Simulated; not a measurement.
# La2Fe2O6, PBE: a self-consistent calculation at fixed positions

Program: an electronic-structure code (development build), plane waves with its own PAW datasets. The cell matches entry 1561808 of the Crystallography Open Database, at 1.043 times its volume per atom.

## Input

Lengths are in Å, energies in eV and positions fractional. Keys for the starting density, mixing and convergence are left out.

```yaml
crystal:
  lattice:
    - [2.854408, 1.647992, 4.625841]
    - [-2.854408, 1.647992, 4.625841]
    - [0.0, -3.295983, 4.625841]
  atoms:
    - { symbol: La, position: [0.25, 0.25, 0.25] }
    - { symbol: La, position: [0.75, 0.75, 0.75] }
    - { symbol: Fe, position: [0.0, 0.0, 0.0] }
    - { symbol: Fe, position: [0.5, 0.5, 0.5] }
    - { symbol: O, position: [0.30786, 0.19204, 0.75] }
    - { symbol: O, position: [0.75, 0.30786, 0.19204] }
    - { symbol: O, position: [0.19204, 0.75, 0.30786] }
    - { symbol: O, position: [0.69214, 0.80796, 0.25] }
    - { symbol: O, position: [0.25, 0.69214, 0.80796] }
    - { symbol: O, position: [0.80796, 0.25, 0.69214] }
kpoints:
  mp_grid: { grid: [4, 4, 4], shift: [0.0, 0.0, 0.0] }
magnetization:
  spin_polarized: false
scf:
  occupations: { method: fermi_dirac }
  lower_state_search: "off"
hamiltonian:
  pseudopotentials: { kind: paw }
  xc: pbe
basis:
  ecutwfc: 420
```

## Result

- Free energy: -24872.5828 eV per cell, -2487.2583 eV per atom (its zero depends on the PAW datasets)
- Energy extrapolated to zero smearing: -24872.3851 eV per cell
- Valence electrons: 90
- k-points at the start of the run: 14
- Spin: not polarised

Electrons near each atom are the smooth valence density's integral over a sphere (radii in Å: La 1.40, Fe 1.40, O 0.95). The spheres may overlap, only waves up to 11 Å⁻¹ are summed, and the values aren't ionic charges.

| Atom | Electrons |
|---|---|
| La 1 | 8.05 |
| La 2 | 8.05 |
| Fe 3 | 15.94 |
| Fe 4 | 15.94 |
| O 5 | 5.61 |
| O 6 | 5.61 |
| O 7 | 5.61 |
| O 8 | 5.61 |
| O 9 | 5.61 |
| O 10 | 5.61 |

Long-wave Fourier components of the smooth valence density, as its integral over the cell times exp(-iG·r), in electrons:

| h k l | d, Å | Re | Im |
|---|---|---|---|
| 1 1 1 | 4.626 | 0.02 | 0.00 |
| 0 1 1 | 4.026 | 23.0 | 0.00 |
| 1 0 1 | 4.026 | 23.0 | 0.00 |
| 1 1 0 | 4.026 | 23.0 | 0.00 |
| 0 1 -1 | 2.854 | 19.5 | 0.00 |
| 1 -1 0 | 2.854 | 19.5 | 0.00 |
| 1 0 -1 | 2.854 | 19.5 | 0.00 |
| 1 2 1 | 2.840 | 21.6 | 0.00 |
| 1 1 2 | 2.840 | 21.6 | 0.00 |
| 2 1 1 | 2.840 | 21.6 | 0.00 |
| 0 1 2 | 2.429 | -10.5 | 0.00 |
| 0 2 1 | 2.429 | 10.5 | 0.00 |
| 1 0 2 | 2.429 | 10.5 | 0.00 |
| 1 2 0 | 2.429 | -10.5 | 0.00 |

This state isn't known to be the ground state.
